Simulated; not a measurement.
# Rh4Se2, r2SCAN: a self-consistent calculation at fixed positions

Program: an electronic-structure code (development build), plane waves with its own PAW datasets. The cell is a known structure type with other elements put in, at an estimated volume. It was generated, and needn't be a real material.

## Input

Lengths are in Å, energies in eV and positions fractional. Keys for the starting density, mixing and convergence are left out.

```yaml
crystal:
  lattice:
    - [0.0, 3.676439, 3.676439]
    - [3.676439, 0.0, 3.676439]
    - [3.676439, 3.676439, 0.0]
  atoms:
    - { symbol: Rh, position: [0.625, 0.625, 0.625] }
    - { symbol: Rh, position: [0.125, 0.625, 0.625] }
    - { symbol: Rh, position: [0.625, 0.625, 0.125] }
    - { symbol: Rh, position: [0.625, 0.125, 0.625] }
    - { symbol: Se, position: [0.0, 0.0, 0.0] }
    - { symbol: Se, position: [0.25, 0.25, 0.25] }
kpoints:
  mp_grid: { grid: [4, 4, 4], shift: [0.0, 0.0, 0.0] }
magnetization:
  spin_polarized: false
scf:
  occupations: { method: cold, width: 0.0432 }
  lower_state_search: "off"
hamiltonian:
  pseudopotentials: { kind: paw }
  xc: r2scan
basis:
  ecutwfc: 500
```

## Result

- Free energy: -36613.1972 eV per cell, -6102.1995 eV per atom (its zero depends on the PAW datasets)
- Energy extrapolated to zero smearing: -36613.1947 eV per cell
- Valence electrons: 100
- k-points at the start of the run: 8
- Spin: not polarised

Electrons near each atom are the smooth valence density's integral over a sphere (radii in Å: Rh 1.40, Se 1.40). The spheres may overlap, only waves up to 11 Å⁻¹ are summed, and the values aren't ionic charges.

| Atom | Electrons |
|---|---|
| Rh 1 | 16.33 |
| Rh 2 | 16.33 |
| Rh 3 | 16.33 |
| Rh 4 | 16.33 |
| Se 5 | 14.73 |
| Se 6 | 14.73 |

Long-wave Fourier components of the smooth valence density, as its integral over the cell times exp(-iG·r), in electrons:

| h k l | d, Å | Re | Im |
|---|---|---|---|
| 0 0 1 | 4.245 | -5.96 | 5.96 |
| 0 1 0 | 4.245 | -5.96 | 5.96 |
| 1 0 0 | 4.245 | -5.96 | 5.96 |
| 1 1 1 | 4.245 | -5.96 | -5.96 |
| 0 1 -1 | 2.600 | 19.5 | 0.00 |
| 1 0 -1 | 2.600 | 19.5 | 0.00 |
| 1 1 2 | 2.600 | 19.5 | 0.00 |
| 1 2 1 | 2.600 | 19.5 | 0.00 |
| 1 -1 0 | 2.600 | 19.5 | 0.00 |
| 2 1 1 | 2.600 | 19.5 | 0.00 |
| 0 1 2 | 2.217 | 19.5 | 19.5 |
| 0 2 1 | 2.217 | 19.5 | 19.5 |
| 1 0 2 | 2.217 | 19.5 | 19.5 |
| 1 1 -1 | 2.217 | 19.5 | -19.5 |

This state isn't known to be the ground state.
